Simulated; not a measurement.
# Lu2VO6W, PBE +U: a self-consistent calculation at fixed positions

Program: an electronic-structure code (development build), plane waves with its own PAW datasets. The cell is a known structure type with other elements put in, at an estimated volume. It was generated, and needn't be a real material.

## Input

Lengths are in Å, energies in eV and positions fractional. Keys for the starting density, mixing and convergence are left out.

```yaml
crystal:
  lattice:
    - [0.0, 3.7879975, 3.7879975]
    - [3.7879975, 0.0, 3.7879975]
    - [3.7879975, 3.7879975, 0.0]
  atoms:
    - { symbol: Lu, position: [0.25, 0.25, 0.25] }
    - { symbol: Lu, position: [0.75, 0.75, 0.75] }
    - { symbol: V, position: [0.0, 0.0, 0.0] }
    - { symbol: O, position: [0.738, 0.262, 0.262] }
    - { symbol: O, position: [0.262, 0.738, 0.262] }
    - { symbol: O, position: [0.262, 0.738, 0.738] }
    - { symbol: O, position: [0.738, 0.262, 0.738] }
    - { symbol: O, position: [0.262, 0.262, 0.738] }
    - { symbol: O, position: [0.738, 0.738, 0.262] }
    - { symbol: W, position: [0.5, 0.5, 0.5] }
kpoints:
  mp_grid: { grid: [4, 4, 4], shift: [0.0, 0.0, 0.0] }
magnetization:
  spin_polarized: true
scf:
  occupations: { method: cold, width: 0.2343 }
hamiltonian:
  pseudopotentials: { kind: paw }
  xc: pbe
  hubbard:
    projectors: all-electron-ortho-atomic
    sites: [{ species: V, l: d, u_eff: 6.25 }, { species: O, l: p, u_eff: 0.0 }]
    v: [{ species: [V, O], l: [d, p], v: 0.85, r_cut: 2.382 }]
basis:
  ecutwfc: 420
```

## Result

- Free energy: -46167.6672 eV per cell, -4616.7667 eV per atom (its zero depends on the PAW datasets)
- Energy extrapolated to zero smearing: -46167.6545 eV per cell
- Valence electrons: 113
- k-points at the start of the run: 8
- Spin: collinear
- Total spin moment of the cell: about -1.5 μB

Electrons near each atom are the smooth valence density's integral over a sphere (radii in Å: Lu 1.40, V 1.40, O 0.95, W 1.40). The spheres may overlap, only waves up to 11 Å⁻¹ are summed, and the values aren't ionic charges. The spin moments are the program's own, from other spheres that don't overlap.

| Atom | Electrons | Spin moment, μB |
|---|---|---|
| Lu 1 | 22.72 | 0.13 |
| Lu 2 | 22.72 | 0.13 |
| V 3 | 13.25 | -2.00 |
| O 4 | 5.90 | -0.01 |
| O 5 | 5.90 | -0.01 |
| O 6 | 5.90 | -0.01 |
| O 7 | 5.90 | -0.01 |
| O 8 | 5.90 | -0.01 |
| O 9 | 5.90 | -0.01 |
| W 10 | 15.35 | 0.27 |

Long-wave Fourier components of the smooth valence density, as its integral over the cell times exp(-iG·r), in electrons:

| h k l | d, Å | Re | Im |
|---|---|---|---|
| 0 1 0 | 4.374 | -2.00 | 0.00 |
| 1 0 0 | 4.374 | -2.00 | 0.00 |
| 1 1 1 | 4.374 | -2.00 | 0.00 |
| 0 0 1 | 4.374 | -2.00 | 0.00 |
| 0 1 1 | 3.788 | -9.54 | 0.00 |
| 1 0 1 | 3.788 | -9.54 | 0.00 |
| 1 1 0 | 3.788 | -9.54 | 0.00 |
| 0 1 -1 | 2.679 | 38.0 | 0.00 |
| 1 0 -1 | 2.679 | 38.0 | 0.00 |
| 1 1 2 | 2.679 | 38.0 | 0.00 |
| 1 2 1 | 2.679 | 38.0 | 0.00 |
| 1 -1 0 | 2.679 | 38.0 | 0.00 |
| 2 1 1 | 2.679 | 38.0 | 0.00 |
| 0 1 2 | 2.284 | 2.19 | 0.00 |

This state isn't known to be the ground state.
